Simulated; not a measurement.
# CuNaO2, HSE06: a self-consistent calculation at fixed positions

Program: an electronic-structure code (development build), plane waves with its own PAW datasets. The cell is a known structure type with other elements put in, at an estimated volume. It was generated, and needn't be a real material.

## Input

Lengths are in Å, energies in eV and positions fractional. Keys for the starting density, mixing and convergence are left out.

```yaml
crystal:
  lattice:
    - [1.508662, 2.613078, 0.0]
    - [-1.508662, 2.613078, 0.0]
    - [0.0, -1.742048, 5.495669]
  atoms:
    - { symbol: Cu, position: [0.5, 0.5, 0.5], spin: 1.0 }
    - { symbol: Na, position: [0.0, 0.0, 0.0] }
    - { symbol: O, position: [0.235, 0.235, 0.705] }
    - { symbol: O, position: [0.765, 0.765, 0.295] }
kpoints:
  mp_grid: { grid: [7, 7, 4], shift: [0, 0, 0] }
magnetization:
  spin_polarized: true
scf:
  occupations: { method: fermi_dirac, width: 0.0265 }
hamiltonian:
  pseudopotentials: { kind: paw }
  xc: hse06
basis:
  ecutwfc: 420
```

## Result

- Free energy: -9243.4392 eV per cell, -2310.8598 eV per atom (its zero depends on the PAW datasets)
- Energy extrapolated to zero smearing: -9243.4392 eV per cell
- Valence electrons: 40
- k-points at the start of the run: 60
- Spin: collinear
- Total spin moment of the cell: about 2.0 μB

Electrons near each atom are the smooth valence density's integral over a sphere (radii in Å: Cu 1.40, Na 1.40, O 0.95). The spheres may overlap, only waves up to 11 Å⁻¹ are summed, and the values aren't ionic charges. The spin moments are the program's own, from other spheres that don't overlap.

| Atom | Electrons | Spin moment, μB |
|---|---|---|
| Cu 1 | 18.70 | 1.03 |
| Na 2 | 8.48 | 0.01 |
| O 3 | 5.62 | 0.49 |
| O 4 | 5.62 | 0.49 |

Long-wave Fourier components of the smooth valence density, as its integral over the cell times exp(-iG·r), in electrons:

| h k l | d, Å | Re | Im |
|---|---|---|---|
| 0 0 1 | 5.496 | -12.3 | 0.00 |
| 0 0 2 | 2.748 | 13.0 | 0.00 |
| 0 1 0 | 2.581 | -6.33 | 0.00 |
| 1 1 -1 | 2.581 | -6.33 | 0.00 |
| 1 0 0 | 2.581 | -6.33 | 0.00 |
| 0 1 -1 | 2.491 | 11.6 | 0.00 |
| 1 1 0 | 2.491 | 11.6 | 0.00 |
| 1 0 -1 | 2.491 | 11.6 | 0.00 |
| 0 1 1 | 2.207 | 24.2 | 0.00 |
| 1 1 -2 | 2.207 | 24.2 | 0.00 |
| 1 0 1 | 2.207 | 24.2 | 0.00 |
| 0 1 -2 | 2.048 | -3.32 | 0.00 |
| 1 1 1 | 2.048 | -3.32 | 0.00 |
| 1 0 -2 | 2.048 | -3.32 | 0.00 |

This state isn't known to be the ground state.
